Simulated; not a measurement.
# Pd4Sm4Pb2, PBE: a self-consistent calculation at fixed positions

Program: an electronic-structure code (development build), plane waves with its own PAW datasets. The cell is strained, with displaced atoms. It was generated, and needn't be a real material.

## Input

Lengths are in Å, energies in eV and positions fractional. Keys for the starting density, mixing and convergence are left out.

```yaml
crystal:
  lattice:
    - [7.756443, 0.226632, 0.109542]
    - [0.226632, 7.838997, 0.069051]
    - [0.052723, 0.033235, 3.58418]
  atoms:
    - { symbol: Pd, position: [0.368267, 0.884294, 0.977866] }
    - { symbol: Pd, position: [0.116036, 0.407088, 0.045113] }
    - { symbol: Pd, position: [0.574867, 0.113104, 0.012983] }
    - { symbol: Pd, position: [0.870103, 0.64201, 0.028949] }
    - { symbol: Sm, position: [0.204212, 0.640878, 0.509768] }
    - { symbol: Sm, position: [0.295131, 0.161973, 0.515796] }
    - { symbol: Sm, position: [0.817011, 0.308016, 0.491584] }
    - { symbol: Sm, position: [0.65298, 0.825045, 0.573958] }
    - { symbol: Pb, position: [0.003208, 0.003949, 0.084123] }
    - { symbol: Pb, position: [0.496779, 0.47038, 0.012263] }
kpoints:
  mp_grid: { grid: [3, 3, 5], shift: [0.0, 0.0, 0.5] }
magnetization:
  spin_polarized: true
scf:
  occupations: { method: fermi_dirac }
hamiltonian:
  pseudopotentials: { kind: paw }
  xc: pbe
basis:
  ecutwfc: 420
```

## Result

- Free energy: -84687.1994 eV per cell, -8468.7199 eV per atom (its zero depends on the PAW datasets)
- Energy extrapolated to zero smearing: -84686.7035 eV per cell
- Valence electrons: 164
- k-points at the start of the run: 23
- Spin: collinear
- Total spin moment of the cell: about 22.6 μB

Electrons near each atom are the smooth valence density's integral over a sphere (radii in Å: Pd 1.40, Sm 1.40, Pb 1.40). The spheres may overlap, only waves up to 11 Å⁻¹ are summed, and the values aren't ionic charges. The spin moments are the program's own, from other spheres that don't overlap.

| Atom | Electrons | Spin moment, μB |
|---|---|---|
| Pd 1 | 17.56 | -0.05 |
| Pd 2 | 17.53 | -0.06 |
| Pd 3 | 17.52 | -0.06 |
| Pd 4 | 17.37 | -0.06 |
| Sm 5 | 13.94 | 5.39 |
| Sm 6 | 13.95 | 5.41 |
| Sm 7 | 13.81 | 5.52 |
| Sm 8 | 13.93 | 5.39 |
| Pb 9 | 12.15 | -0.02 |
| Pb 10 | 12.20 | -0.02 |

Long-wave Fourier components of the smooth valence density, as its integral over the cell times exp(-iG·r), in electrons:

| h k l | d, Å | Re | Im |
|---|---|---|---|
| 0 1 0 | 7.828 | 0.79 | -0.33 |
| 1 0 0 | 7.744 | -4.59 | -6.89 |
| 1 1 0 | 5.671 | -24.0 | 0.44 |
| 1 -1 0 | 5.353 | -20.1 | 0.00 |
| 0 2 0 | 3.914 | 3.07 | -2.14 |
| 2 0 0 | 3.872 | -2.52 | 0.55 |
| 0 0 1 | 3.583 | 28.9 | -4.83 |
| 1 2 0 | 3.577 | 2.64 | -14.5 |
| 2 1 0 | 3.553 | -2.41 | -2.17 |
| 1 -2 0 | 3.415 | -1.36 | -8.44 |
| 2 -1 0 | 3.394 | 14.6 | 8.02 |
| 1 0 1 | 3.287 | -2.89 | -10.9 |
| 0 1 1 | 3.279 | -5.56 | 6.95 |
| 0 1 -1 | 3.237 | 6.60 | -0.21 |

This state isn't known to be the ground state. An open f shell has many self-consistent states, and a run often ends in a higher one.
